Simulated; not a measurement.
# O12La4AuLiSZn, PBE: a self-consistent calculation at fixed positions

Program: an electronic-structure code (development build), plane waves with its own PAW datasets. The cell is a stack of two films. It was generated, and needn't be a real material.

## Input

Lengths are in Å, energies in eV and positions fractional. Keys for the starting density, mixing and convergence are left out.

```yaml
crystal:
  lattice:
    - [5.354821, 0.035914, 0.024739]
    - [-0.046515, -7.089343, 0.102138]
    - [0.03948, -0.125849, 8.490278]
  atoms:
    - { symbol: O, position: [0.17757, 0.97433, 0.511616] }
    - { symbol: O, position: [0.682683, 0.797024, 0.204922] }
    - { symbol: O, position: [0.173199, 0.80164, 0.20396] }
    - { symbol: O, position: [0.686364, 0.974592, 0.516677] }
    - { symbol: La, position: [0.427631, 0.636983, 0.454994] }
    - { symbol: La, position: [0.425675, 0.131625, 0.267735] }
    - { symbol: La, position: [0.932489, 0.309204, 0.581339] }
    - { symbol: La, position: [0.927958, 0.466958, 0.140248] }
    - { symbol: Au, position: [0.933109, 0.877754, 0.359385] }
    - { symbol: O, position: [0.18729, 0.205956, 0.04882] }
    - { symbol: O, position: [0.681579, 0.389915, 0.363869] }
    - { symbol: O, position: [0.67901, 0.213511, 0.045299] }
    - { symbol: O, position: [0.186059, 0.381518, 0.364444] }
    - { symbol: Li, position: [0.429723, 0.713127, 0.049842] }
    - { symbol: S, position: [0.073583, 0.043773, 0.745771] }
    - { symbol: O, position: [0.840588, 0.918753, 0.742718] }
    - { symbol: O, position: [0.574769, 0.664802, 0.892827] }
    - { symbol: O, position: [0.315838, 0.923972, 0.745144] }
    - { symbol: O, position: [0.07731, 0.162286, 0.871534] }
    - { symbol: Zn, position: [0.578739, 0.794218, 0.741843] }
kpoints:
  mp_grid: { grid: [4, 3, 2], shift: [0.0, 0.5, 0.5] }
magnetization:
  spin_polarized: false
scf:
  occupations: { method: fermi_dirac }
  lower_state_search: "off"
hamiltonian:
  pseudopotentials: { kind: paw }
  xc: pbe
basis:
  ecutwfc: 420
```

## Result

- Free energy: -49380.3010 eV per cell, -2469.0151 eV per atom (its zero depends on the PAW datasets)
- Energy extrapolated to zero smearing: -49380.2317 eV per cell
- Valence electrons: 156
- k-points at the start of the run: 12
- Spin: not polarised

Electrons near each atom are the smooth valence density's integral over a sphere (radii in Å: O 0.95, La 1.40, Au 1.40, Li 1.40, S 1.32, Zn 1.40). The spheres may overlap, only waves up to 11 Å⁻¹ are summed, and the values aren't ionic charges.

| Atom | Electrons |
|---|---|
| O 1 | 5.64 |
| O 2 | 5.61 |
| O 3 | 5.65 |
| O 4 | 5.60 |
| La 5 | 8.23 |
| La 6 | 8.30 |
| La 7 | 8.39 |
| La 8 | 8.24 |
| Au 9 | 18.47 |
| O 10 | 5.51 |
| O 11 | 5.70 |
| O 12 | 5.50 |
| O 13 | 5.71 |
| Li 14 | 4.32 |
| S 15 | 9.14 |
| O 16 | 6.06 |
| O 17 | 5.85 |
| O 18 | 5.98 |
| O 19 | 6.04 |
| Zn 20 | 14.33 |

Long-wave Fourier components of the smooth valence density, as its integral over the cell times exp(-iG·r), in electrons:

| h k l | d, Å | Re | Im |
|---|---|---|---|
| 0 0 1 | 8.487 | -18.0 | -15.8 |
| 0 1 0 | 7.087 | 27.5 | 13.5 |
| 0 1 1 | 5.520 | -13.6 | 3.42 |
| 0 1 -1 | 5.363 | -3.90 | -21.3 |
| 1 0 0 | 5.354 | 7.73 | 8.18 |
| 1 0 1 | 4.548 | -7.61 | -10.5 |
| 1 0 -1 | 4.509 | -5.55 | 6.36 |
| 1 -1 0 | 4.300 | 18.7 | 12.7 |
| 1 1 0 | 4.245 | -0.46 | -18.4 |
| 0 0 2 | 4.244 | -13.6 | 11.9 |
| 1 -1 -1 | 3.852 | 17.9 | -5.97 |
| 1 1 1 | 3.835 | 17.8 | -11.6 |
| 1 -1 1 | 3.820 | -26.2 | 3.38 |
| 1 1 -1 | 3.759 | -34.7 | -11.9 |

This state isn't known to be the ground state.
